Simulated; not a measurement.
# Lu2C4Rb2, r2SCAN: a self-consistent calculation at fixed positions

Program: an electronic-structure code (development build), plane waves with its own PAW datasets. The cell is disordered. It was generated, and needn't be a real material.

## Input

Lengths are in Å, energies in eV and positions fractional. Keys for the starting density, mixing and convergence are left out.

```yaml
crystal:
  lattice:
    - [5.471412, -0.133007, 0.166123]
    - [-0.377481, 5.18161, -0.106228]
    - [0.847203, 1.198798, 6.32862]
  atoms:
    - { symbol: Lu, position: [0.535477, 0.452069, 0.714871] }
    - { symbol: Lu, position: [0.089478, 0.000446, 0.554339] }
    - { symbol: C, position: [0.856225, 0.654823, 0.395736] }
    - { symbol: C, position: [0.723526, 0.208189, 0.43209] }
    - { symbol: C, position: [0.224357, 0.531212, 0.352983] }
    - { symbol: C, position: [0.550955, 0.44847, 0.28272] }
    - { symbol: Rb, position: [0.534246, 0.968499, 0.13299] }
    - { symbol: Rb, position: [0.994234, 0.541368, 0.003839] }
kpoints:
  mp_grid: { grid: [4, 4, 3], shift: [0.5, 0.0, 0.0] }
magnetization:
  spin_polarized: false
scf:
  occupations: { method: fermi_dirac, width: 0.0481 }
  lower_state_search: "off"
hamiltonian:
  pseudopotentials: { kind: paw }
  xc: r2scan
basis:
  ecutwfc: 500
```

## Result

- Free energy: -37036.0602 eV per cell, -4629.5075 eV per atom (its zero depends on the PAW datasets)
- Energy extrapolated to zero smearing: -37036.0445 eV per cell
- Valence electrons: 84
- k-points at the start of the run: 24
- Spin: not polarised

Electrons near each atom are the smooth valence density's integral over a sphere (radii in Å: Lu 1.40, C 1.06, Rb 1.40). The spheres may overlap, only waves up to 11 Å⁻¹ are summed, and the values aren't ionic charges.

| Atom | Electrons |
|---|---|
| Lu 1 | 22.77 |
| Lu 2 | 22.66 |
| C 3 | 3.30 |
| C 4 | 3.37 |
| C 5 | 3.31 |
| C 6 | 3.39 |
| Rb 7 | 7.58 |
| Rb 8 | 7.58 |

Long-wave Fourier components of the smooth valence density, as its integral over the cell times exp(-iG·r), in electrons:

| h k l | d, Å | Re | Im |
|---|---|---|---|
| 0 0 1 | 6.321 | -23.0 | 13.7 |
| 1 0 0 | 5.367 | -3.71 | -1.27 |
| 0 1 0 | 5.094 | -6.36 | -4.28 |
| 1 0 1 | 4.494 | -9.07 | -0.75 |
| 0 1 1 | 4.350 | -6.81 | -5.93 |
| 1 -1 0 | 3.948 | 22.3 | -20.9 |
| 1 0 -1 | 3.781 | -11.5 | 14.5 |
| 0 1 -1 | 3.669 | -19.0 | 13.3 |
| 1 1 0 | 3.485 | 26.8 | -3.23 |
| 1 1 1 | 3.401 | -22.4 | 31.7 |
| 1 -1 -1 | 3.358 | -36.2 | -11.7 |
| 1 -1 1 | 3.339 | -10.9 | 34.4 |
| 0 0 2 | 3.161 | 0.97 | -16.3 |
| 1 0 2 | 2.957 | 28.1 | -5.82 |

This state isn't known to be the ground state.
